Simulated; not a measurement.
# F2Ba2O2Pt, a composed functional: a self-consistent calculation at fixed positions

Program: an electronic-structure code (development build), plane waves with its own PAW datasets. The cell is a known structure type with other elements put in, at an estimated volume. It was generated, and needn't be a real material.

## Input

Lengths are in Å, energies in eV and positions fractional. Keys for the starting density, mixing and convergence are left out.

```yaml
crystal:
  lattice:
    - [0.0, 4.153441, 0.0]
    - [4.153441, 0.0, 0.0]
    - [2.076721, 2.076721, -7.046092]
  atoms:
    - { symbol: F, position: [0.75, 0.25, 0.5] }
    - { symbol: F, position: [0.25, 0.75, 0.5] }
    - { symbol: Ba, position: [0.3652, 0.3652, 0.2696] }
    - { symbol: Ba, position: [0.6348, 0.6348, 0.7304] }
    - { symbol: O, position: [0.5, 0.0, 0.0] }
    - { symbol: O, position: [0.0, 0.5, 0.0] }
    - { symbol: Pt, position: [0.0, 0.0, 0.0] }
kpoints:
  mp_grid: { grid: [3, 3, 2], shift: [0, 0, 0] }
magnetization:
  spin_polarized: false
scf:
  occupations: { method: cold, width: 0.1366 }
hamiltonian:
  pseudopotentials: { kind: paw }
  xc:
    exchange: pbe
    correlation: pbe
    exx: { coeff: 0.206, omega: 0.162 }
basis:
  ecutwfc: 420
```

## Result

The hybrid ran on the mesh above. Its free energy and density were then corrected to a 5×5×3 mesh, by adding the change that a PBE run showed between the two meshes.

- Free energy: -27189.8024 eV per cell, -3884.2575 eV per atom (its zero depends on the PAW datasets)
- Valence electrons: 64
- k-points at the start of the run: 8
- Spin: not polarised

Electrons near each atom are the smooth valence density's integral over a sphere (radii in Å: F 0.96, Ba 1.40, O 0.95, Pt 1.40). The spheres may overlap, only waves up to 11 Å⁻¹ are summed, and the values aren't ionic charges.

| Atom | Electrons |
|---|---|
| F 1 | 6.75 |
| F 2 | 6.75 |
| Ba 3 | 7.39 |
| Ba 4 | 7.39 |
| O 5 | 5.69 |
| O 6 | 5.69 |
| Pt 7 | 17.02 |

Long-wave Fourier components of the smooth valence density, as its integral over the cell times exp(-iG·r), in electrons:

| h k l | d, Å | Re | Im |
|---|---|---|---|
| 0 0 1 | 7.046 | 12.3 | 0.00 |
| 0 1 0 | 3.984 | 6.26 | 0.00 |
| 0 1 1 | 3.984 | 6.26 | 0.00 |
| 1 0 0 | 3.984 | 6.26 | 0.00 |
| 1 0 1 | 3.984 | 6.26 | 0.00 |
| 0 0 2 | 3.523 | 25.3 | 0.00 |
| 0 1 2 | 3.112 | 17.2 | 0.00 |
| 0 1 -1 | 3.112 | 17.2 | 0.00 |
| 1 0 2 | 3.112 | 17.2 | 0.00 |
| 1 0 -1 | 3.112 | 17.2 | 0.00 |
| 1 -1 0 | 2.937 | -2.64 | 0.00 |
| 1 1 1 | 2.937 | -2.64 | 0.00 |
| 1 -1 1 | 2.711 | 11.2 | 0.00 |
| 1 -1 -1 | 2.711 | 11.2 | 0.00 |

This state isn't known to be the ground state.
